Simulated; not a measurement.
# KAlS2O8Au, PBE: a self-consistent calculation at fixed positions

Program: an electronic-structure code (development build), plane waves with its own PAW datasets. The cell is a crystal's, with a point defect. It was generated, and needn't be a real material.

## Input

Lengths are in Å, energies in eV and positions fractional. Keys for the starting density, mixing and convergence are left out.

```yaml
crystal:
  lattice:
    - [4.779597, -0.003456, -0.044353]
    - [-2.392792, 4.111881, 0.022028]
    - [-0.075021, -0.00029, 8.09068]
  atoms:
    - { symbol: K, position: [0.995766, 0.999073, 0.000874] }
    - { symbol: Al, position: [0.997346, 0.993746, 0.47618] }
    - { symbol: S, position: [0.271465, 0.64176, 0.230831] }
    - { symbol: S, position: [0.673891, 0.320154, 0.814412] }
    - { symbol: O, position: [0.306352, 0.643932, 0.996195] }
    - { symbol: O, position: [0.69009, 0.342629, 0.983495] }
    - { symbol: O, position: [0.384226, 0.363992, 0.321219] }
    - { symbol: O, position: [0.6488, 0.93907, 0.337256] }
    - { symbol: O, position: [0.035251, 0.675673, 0.326125] }
    - { symbol: O, position: [0.35084, 0.299316, 0.686281] }
    - { symbol: O, position: [0.979276, 0.638841, 0.689189] }
    - { symbol: O, position: [0.643458, 0.010906, 0.688903] }
    - { symbol: Au, position: [0.178359, 0.592281, 0.502862] }
kpoints:
  mp_grid: { grid: [4, 5, 3], shift: [0.5, 0.0, 0.0] }
magnetization:
  spin_polarized: false
scf:
  occupations: { method: fermi_dirac }
  lower_state_search: "off"
hamiltonian:
  pseudopotentials: { kind: paw }
  xc: pbe
total_charge: 2
basis:
  ecutwfc: 420
```

## Result

- Free energy: -21564.6028 eV per cell, -1658.8156 eV per atom (its zero depends on the PAW datasets)
- Energy extrapolated to zero smearing: -21564.5315 eV per cell
- Valence electrons: 89
- k-points at the start of the run: 30
- Spin: not polarised

Electrons near each atom are the smooth valence density's integral over a sphere (radii in Å: K 1.40, Al 1.40, S 1.32, O 0.95, Au 1.40). The spheres may overlap, only waves up to 11 Å⁻¹ are summed, and the values aren't ionic charges.

| Atom | Electrons |
|---|---|
| K 1 | 7.86 |
| Al 2 | 2.21 |
| S 3 | 7.06 |
| S 4 | 7.56 |
| O 5 | 5.33 |
| O 6 | 5.93 |
| O 7 | 5.49 |
| O 8 | 5.59 |
| O 9 | 6.23 |
| O 10 | 5.49 |
| O 11 | 5.66 |
| O 12 | 5.51 |
| Au 13 | 18.91 |

Long-wave Fourier components of the smooth valence density, as its integral over the cell times exp(-iG·r), in electrons:

| h k l | d, Å | Re | Im |
|---|---|---|---|
| 0 0 1 | 8.090 | -12.1 | 1.16 |
| 1 -1 0 | 4.134 | -15.7 | 5.80 |
| 1 0 0 | 4.129 | 4.78 | -12.9 |
| 0 1 0 | 4.110 | -14.6 | 8.37 |
| 0 0 2 | 4.045 | 6.51 | 4.49 |
| 1 -1 -1 | 3.705 | 4.15 | -4.87 |
| 1 0 -1 | 3.702 | 3.28 | 13.0 |
| 0 1 -1 | 3.664 | 1.76 | -10.2 |
| 0 1 1 | 3.664 | 18.1 | -7.77 |
| 1 -1 1 | 3.658 | 17.4 | -9.03 |
| 1 0 1 | 3.654 | -9.72 | 11.9 |
| 1 -1 -2 | 2.915 | -7.01 | 7.37 |
| 1 0 -2 | 2.913 | 12.1 | -7.33 |
| 0 1 -2 | 2.883 | -6.10 | 6.30 |

This state isn't known to be the ground state.
